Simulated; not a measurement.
# Pr2Rh6B4, PBE: a self-consistent calculation at fixed positions

Program: an electronic-structure code (development build), plane waves with its own PAW datasets. The cell is a slab in vacuum. It was generated, and needn't be a real material.

## Input

Lengths are in Å, energies in eV and positions fractional. Keys for the starting density, mixing and convergence are left out.

```yaml
crystal:
  lattice:
    - [5.712565, 0.0, 0.0]
    - [2.685252, 4.690779, 0.0]
    - [0.0, 0.0, 18.028737]
  atoms:
    - { symbol: Pr, position: [0.991935, 0.99133, 0.132623] }
    - { symbol: Pr, position: [1.1e-05, 0.945925, 0.309713] }
    - { symbol: Rh, position: [0.532816, 0.480638, 0.041741] }
    - { symbol: Rh, position: [0.485734, 0.46482, 0.228017] }
    - { symbol: Rh, position: [0.439509, 0.038612, 0.056404] }
    - { symbol: Rh, position: [0.491762, 0.956395, 0.222463] }
    - { symbol: Rh, position: [0.002589, 0.476795, 0.0393] }
    - { symbol: Rh, position: [0.972758, 0.500347, 0.222052] }
    - { symbol: B, position: [0.299297, 0.307668, 0.121575] }
    - { symbol: B, position: [0.341647, 0.264626, 0.312317] }
    - { symbol: B, position: [0.65582, 0.635581, 0.118367] }
    - { symbol: B, position: [0.644115, 0.601161, 0.310532] }
kpoints:
  mp_grid: { grid: [4, 4, 1], shift: [0.0, 0.5, 0.0] }
magnetization:
  spin_polarized: false
scf:
  occupations: { method: fermi_dirac }
  lower_state_search: "off"
hamiltonian:
  pseudopotentials: { kind: paw }
  xc: pbe
basis:
  ecutwfc: 420
```

## Result

- Free energy: -52907.1683 eV per cell, -4408.9307 eV per atom (its zero depends on the PAW datasets)
- Energy extrapolated to zero smearing: -52906.6630 eV per cell
- Valence electrons: 140
- k-points at the start of the run: 8
- Spin: not polarised

Electrons near each atom are the smooth valence density's integral over a sphere (radii in Å: Pr 1.40, Rh 1.40, B 1.15). The spheres may overlap, only waves up to 11 Å⁻¹ are summed, and the values aren't ionic charges.

| Atom | Electrons |
|---|---|
| Pr 1 | 10.40 |
| Pr 2 | 10.37 |
| Rh 3 | 16.34 |
| Rh 4 | 16.43 |
| Rh 5 | 16.74 |
| Rh 6 | 16.41 |
| Rh 7 | 16.32 |
| Rh 8 | 16.30 |
| B 9 | 3.47 |
| B 10 | 2.42 |
| B 11 | 2.98 |
| B 12 | 2.54 |

Long-wave Fourier components of the smooth valence density, as the integral over the cell of the density times exp(-iG·r), in electrons:

| h k l | d, Å | Re | Im |
|---|---|---|---|
| 0 0 1 | 18.029 | 62.3 | -94.4 |
| 0 0 2 | 9.014 | -18.7 | -46.8 |
| 0 0 3 | 6.010 | 10.2 | 2.45 |
| 1 0 0 | 4.958 | -13.5 | -2.13 |
| 1 1 0 | 4.800 | -14.3 | -5.24 |
| 1 0 1 | 4.780 | -11.9 | 5.42 |
| 1 0 -1 | 4.780 | -10.5 | -9.44 |
| 0 1 0 | 4.691 | -15.3 | -4.23 |
| 1 1 1 | 4.638 | -15.4 | 0.93 |
| 1 1 -1 | 4.638 | -11.9 | -12.7 |
| 0 1 1 | 4.540 | -13.1 | -1.63 |
| 0 1 -1 | 4.540 | -14.2 | -12.4 |
| 0 0 4 | 4.507 | 37.1 | -23.9 |
| 1 0 2 | 4.344 | -2.81 | 7.45 |

This state isn't known to be the ground state. Spin polarisation was switched off, and a magnetic state may lie much lower.
